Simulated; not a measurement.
# SnMnF6, PBE: a self-consistent calculation at fixed positions

Program: an electronic-structure code (development build), plane waves with its own PAW datasets. The cell matches entry 1537431 of the Crystallography Open Database, at 1.033 times its volume per atom.

## Input

Lengths are in Å, energies in eV and positions fractional. Keys for the starting density, mixing and convergence are left out.

```yaml
crystal:
  lattice:
    - [2.734794, 4.736795, 0.0]
    - [-2.734794, 4.736795, 0.0]
    - [0.0, -3.157863, 4.7639]
  atoms:
    - { symbol: Sn, position: [0.0, 0.0, 0.0] }
    - { symbol: Mn, position: [0.5, 0.5, 0.5] }
    - { symbol: F, position: [0.421, 0.809, 0.249] }
    - { symbol: F, position: [0.019, 0.421, 0.249] }
    - { symbol: F, position: [0.809, 0.019, 0.249] }
    - { symbol: F, position: [0.579, 0.191, 0.751] }
    - { symbol: F, position: [0.981, 0.579, 0.751] }
    - { symbol: F, position: [0.191, 0.981, 0.751] }
kpoints:
  mp_grid: { grid: [4, 4, 4], shift: [0.0, 0.0, 0.0] }
magnetization:
  spin_polarized: false
scf:
  occupations: { method: fermi_dirac }
  lower_state_search: "off"
hamiltonian:
  pseudopotentials: { kind: paw }
  xc: pbe
basis:
  ecutwfc: 420
```

## Result

- Free energy: -14769.8146 eV per cell, -1846.2268 eV per atom (its zero depends on the PAW datasets)
- Energy extrapolated to zero smearing: -14769.6392 eV per cell
- Valence electrons: 71
- k-points at the start of the run: 14
- Spin: not polarised

Electrons near each atom are the smooth valence density's integral over a sphere (radii in Å: Sn 1.40, Mn 1.40, F 0.96). The spheres may overlap, only waves up to 11 Å⁻¹ are summed, and the values aren't ionic charges.

| Atom | Electrons |
|---|---|
| Sn 1 | 12.33 |
| Mn 2 | 13.40 |
| F 3 | 6.64 |
| F 4 | 6.64 |
| F 5 | 6.64 |
| F 6 | 6.64 |
| F 7 | 6.64 |
| F 8 | 6.64 |

Long-wave Fourier components of the smooth valence density, as its integral over the cell times exp(-iG·r), in electrons:

| h k l | d, Å | Re | Im |
|---|---|---|---|
| 0 0 1 | 4.764 | -1.59 | 0.00 |
| 0 1 0 | 4.496 | 4.14 | 0.00 |
| 1 0 0 | 4.496 | 4.14 | 0.00 |
| 1 1 -1 | 4.496 | 4.14 | 0.00 |
| 0 1 -1 | 3.948 | 17.0 | 0.00 |
| 1 0 -1 | 3.948 | 17.0 | 0.00 |
| 1 1 0 | 3.948 | 17.0 | 0.00 |
| 0 1 1 | 2.853 | 21.2 | 0.00 |
| 1 0 1 | 2.853 | 21.2 | 0.00 |
| 1 1 -2 | 2.853 | 21.2 | 0.00 |
| 1 2 -1 | 2.735 | 3.40 | 0.00 |
| 1 -1 0 | 2.735 | 3.40 | 0.00 |
| 2 1 -1 | 2.735 | 3.40 | 0.00 |
| 0 1 -2 | 2.447 | -6.98 | 0.00 |

This state isn't known to be the ground state.
